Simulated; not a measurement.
# B8W3, LDA: a self-consistent calculation at fixed positions

Program: an electronic-structure code (development build), plane waves with its own PAW datasets. The cell is a crystal's, with a point defect. It was generated, and needn't be a real material.

## Input

Lengths are in Å, energies in eV and positions fractional. Keys for the starting density, mixing and convergence are left out.

```yaml
crystal:
  lattice:
    - [1.467142, 2.567129, -0.014236]
    - [-1.477912, 2.573347, 0.00135]
    - [-0.072513, -0.034612, 13.646605]
  atoms:
    - { symbol: B, position: [0.361327, 0.315663, 0.979619] }
    - { symbol: B, position: [0.681127, 0.635457, 0.475221] }
    - { symbol: B, position: [0.243914, 0.335442, 0.528471] }
    - { symbol: B, position: [0.637954, 0.702801, 0.009897] }
    - { symbol: B, position: [0.33337, 0.281304, 0.748419] }
    - { symbol: B, position: [0.726043, 0.576709, 0.244394] }
    - { symbol: B, position: [0.019321, 0.978011, 0.248055] }
    - { symbol: B, position: [0.010944, 0.992353, 0.740101] }
    - { symbol: W, position: [0.292161, 0.358015, 0.15382] }
    - { symbol: W, position: [0.677947, 0.744957, 0.639881] }
    - { symbol: W, position: [0.669923, 0.699358, 0.870102] }
kpoints:
  mp_grid: { grid: [7, 7, 2], shift: [0.0, 0.5, 0.0] }
magnetization:
  spin_polarized: false
scf:
  occupations: { method: gaussian, width: 0.0193 }
  lower_state_search: "off"
hamiltonian:
  pseudopotentials: { kind: paw }
  xc: lda
basis:
  ecutwfc: 420
```

## Result

- Free energy: -31583.4460 eV per cell, -2871.2224 eV per atom (its zero depends on the PAW datasets)
- Energy extrapolated to zero smearing: -31583.4454 eV per cell
- Valence electrons: 66
- k-points at the start of the run: 50
- Spin: not polarised

Electrons near each atom are the smooth valence density's integral over a sphere (radii in Å: B 1.15, W 1.40). The spheres may overlap, only waves up to 11 Å⁻¹ are summed, and the values aren't ionic charges.

| Atom | Electrons |
|---|---|
| B 1 | 3.56 |
| B 2 | 2.80 |
| B 3 | 3.34 |
| B 4 | 3.63 |
| B 5 | 3.95 |
| B 6 | 3.95 |
| B 7 | 3.77 |
| B 8 | 3.97 |
| W 9 | 13.37 |
| W 10 | 13.43 |
| W 11 | 13.22 |

Long-wave Fourier components of the smooth valence density, as its integral over the cell times exp(-iG·r), in electrons:

| h k l | d, Å | Re | Im |
|---|---|---|---|
| 0 0 1 | 13.646 | 8.29 | 9.36 |
| 0 0 2 | 6.823 | -7.67 | -11.6 |
| 0 0 3 | 4.549 | -8.37 | 9.84 |
| 0 0 4 | 3.412 | -10.2 | 8.83 |
| 0 0 5 | 2.729 | -0.54 | -4.38 |
| 1 1 0 | 2.570 | -14.6 | -2.99 |
| 0 1 0 | 2.560 | -6.74 | 6.38 |
| 1 0 0 | 2.551 | -7.23 | 4.54 |
| 1 1 -1 | 2.528 | -8.30 | 6.64 |
| 1 1 1 | 2.523 | 5.98 | -2.91 |
| 0 1 1 | 2.519 | -13.3 | 0.23 |
| 0 1 -1 | 2.513 | 7.49 | -4.58 |
| 1 0 -1 | 2.513 | 7.72 | 0.41 |
| 1 0 1 | 2.502 | -12.4 | -5.88 |

This state isn't known to be the ground state.
